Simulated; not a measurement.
# F6ReK2, r2SCAN: a self-consistent calculation at fixed positions

Program: an electronic-structure code (development build), plane waves with its own PAW datasets. The cell is a slab in vacuum. It was generated, and needn't be a real material.

## Input

Lengths are in Å, energies in eV and positions fractional. Keys for the starting density, mixing and convergence are left out.

```yaml
crystal:
  lattice:
    - [5.776829, 0.0, 0.0]
    - [2.879841, -5.05284, 0.0]
    - [0.0, 0.0, 20.41064899]
  atoms:
    - { symbol: F, position: [0.667944, 0.129575, 0.57558223] }
    - { symbol: F, position: [0.121158, 0.184054, 0.58096195] }
    - { symbol: F, position: [0.107313, 0.69383, 0.58355072] }
    - { symbol: F, position: [0.286486, 0.856252, 0.4530879] }
    - { symbol: F, position: [0.859183, 0.308387, 0.45578933] }
    - { symbol: F, position: [0.84971, 0.824888, 0.46353007] }
    - { symbol: Re, position: [0.00453, 0.986958, 0.41644928] }
    - { symbol: K, position: [0.334282, 0.333986, 0.46247166] }
    - { symbol: K, position: [0.674766, 0.66972, 0.57043818] }
kpoints:
  mp_grid: { grid: [4, 4, 1], shift: [0.5, 0.5, 0.0] }
magnetization:
  spin_polarized: false
scf:
  occupations: { method: fermi_dirac }
  lower_state_search: "off"
hamiltonian:
  pseudopotentials: { kind: paw }
  xc: r2scan
efield:
  axis: 3
  dipole_correction: true
  amplitude: 0.131
basis:
  ecutwfc: 500
```

## Result

- Free energy: -18815.0805 eV per cell, -2090.5645 eV per atom (its zero depends on the PAW datasets)
- Energy extrapolated to zero smearing: -18814.8384 eV per cell
- Valence electrons: 75
- k-points at the start of the run: 8
- Spin: not polarised

Electrons near each atom are the smooth valence density's integral over a sphere (radii in Å: F 0.96, Re 1.40, K 1.40). The spheres may overlap, only waves up to 11 Å⁻¹ are summed, and the values aren't ionic charges.

| Atom | Electrons |
|---|---|
| F 1 | 6.51 |
| F 2 | 6.50 |
| F 3 | 6.50 |
| F 4 | 7.02 |
| F 5 | 6.78 |
| F 6 | 6.75 |
| Re 7 | 15.13 |
| K 8 | 7.80 |
| K 9 | 7.82 |

Long-wave Fourier components of the smooth valence density, as the integral over the cell of the density times exp(-iG·r), in electrons:

| h k l | d, Å | Re | Im |
|---|---|---|---|
| 0 0 1 | 20.411 | -67.7 | -0.91 |
| 0 0 2 | 10.205 | 48.3 | 2.07 |
| 0 0 3 | 6.803 | -22.6 | -4.07 |
| 0 0 4 | 5.103 | -2.25 | 7.51 |
| 0 1 0 | 5.053 | 14.3 | 1.23 |
| 1 0 0 | 5.019 | 18.2 | 1.01 |
| 1 1 0 | 5.012 | 10.4 | 2.32 |
| 0 1 1 | 4.905 | -12.5 | -6.39 |
| 0 1 -1 | 4.905 | -12.1 | 4.43 |
| 1 0 1 | 4.874 | -17.4 | -5.66 |
| 1 0 -1 | 4.874 | -14.0 | 3.49 |
| 1 1 1 | 4.867 | -9.36 | -9.36 |
| 1 1 -1 | 4.867 | -8.13 | 5.09 |
| 0 1 2 | 4.528 | 7.47 | 9.27 |

This state isn't known to be the ground state.
